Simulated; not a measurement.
# SrHGaGe, PBE: a self-consistent calculation at fixed positions

Program: an electronic-structure code (development build), plane waves with its own PAW datasets. The cell is a crystal's, with a point defect. It was generated, and needn't be a real material.

## Input

Lengths are in Å, energies in eV and positions fractional. Keys for the starting density, mixing and convergence are left out.

```yaml
crystal:
  lattice:
    - [4.073972, 0.008357, -0.102962]
    - [-2.029748, 3.767094, 0.135073]
    - [-0.121179, 0.113601, 4.945103]
  atoms:
    - { symbol: Sr, position: [0.99896, 0.002295, 0.996301] }
    - { symbol: H, position: [0.656097, 0.328891, 0.9064] }
    - { symbol: Ga, position: [0.294268, 0.654147, 0.449613] }
    - { symbol: Ge, position: [0.670561, 0.324541, 0.575517] }
kpoints:
  mp_grid: { grid: [5, 5, 4], shift: [0.5, 0.0, 0.5] }
magnetization:
  spin_polarized: false
scf:
  occupations: { method: fermi_dirac }
  lower_state_search: "off"
hamiltonian:
  pseudopotentials: { kind: paw }
  xc: pbe
basis:
  ecutwfc: 420
```

## Result

- Free energy: -11639.2318 eV per cell, -2909.8079 eV per atom (its zero depends on the PAW datasets)
- Energy extrapolated to zero smearing: -11639.2288 eV per cell
- Valence electrons: 38
- k-points at the start of the run: 50
- Spin: not polarised

Electrons near each atom are the smooth valence density's integral over a sphere (radii in Å: Sr 1.40, H 0.66, Ga 1.40, Ge 1.40). The spheres may overlap, only waves up to 11 Å⁻¹ are summed, and the values aren't ionic charges.

| Atom | Electrons |
|---|---|
| Sr 1 | 8.10 |
| H 2 | 0.70 |
| Ga 3 | 12.20 |
| Ge 4 | 13.21 |

Long-wave Fourier components of the smooth valence density, as the integral over the cell of the density times exp(-iG·r), in electrons:

| h k l | d, Å | Re | Im |
|---|---|---|---|
| 0 0 1 | 4.937 | -13.4 | 2.60 |
| 0 1 0 | 3.768 | -5.26 | -2.05 |
| 1 0 0 | 3.590 | -2.72 | 0.37 |
| 1 -1 0 | 3.573 | -7.23 | -1.58 |
| 0 1 1 | 3.063 | 20.1 | -0.44 |
| 1 -1 -1 | 2.989 | 8.50 | 0.75 |
| 1 0 -1 | 2.935 | 17.5 | 2.63 |
| 0 1 -1 | 2.932 | 6.27 | 0.43 |
| 1 0 1 | 2.873 | 3.57 | -0.17 |
| 1 -1 1 | 2.809 | 19.9 | -0.68 |
| 0 0 2 | 2.468 | 15.2 | -1.53 |
| 1 1 0 | 2.143 | 17.8 | 2.60 |
| 1 -2 0 | 2.132 | 18.0 | -0.29 |
| 0 1 2 | 2.109 | -11.3 | 0.85 |

This state isn't known to be the ground state.
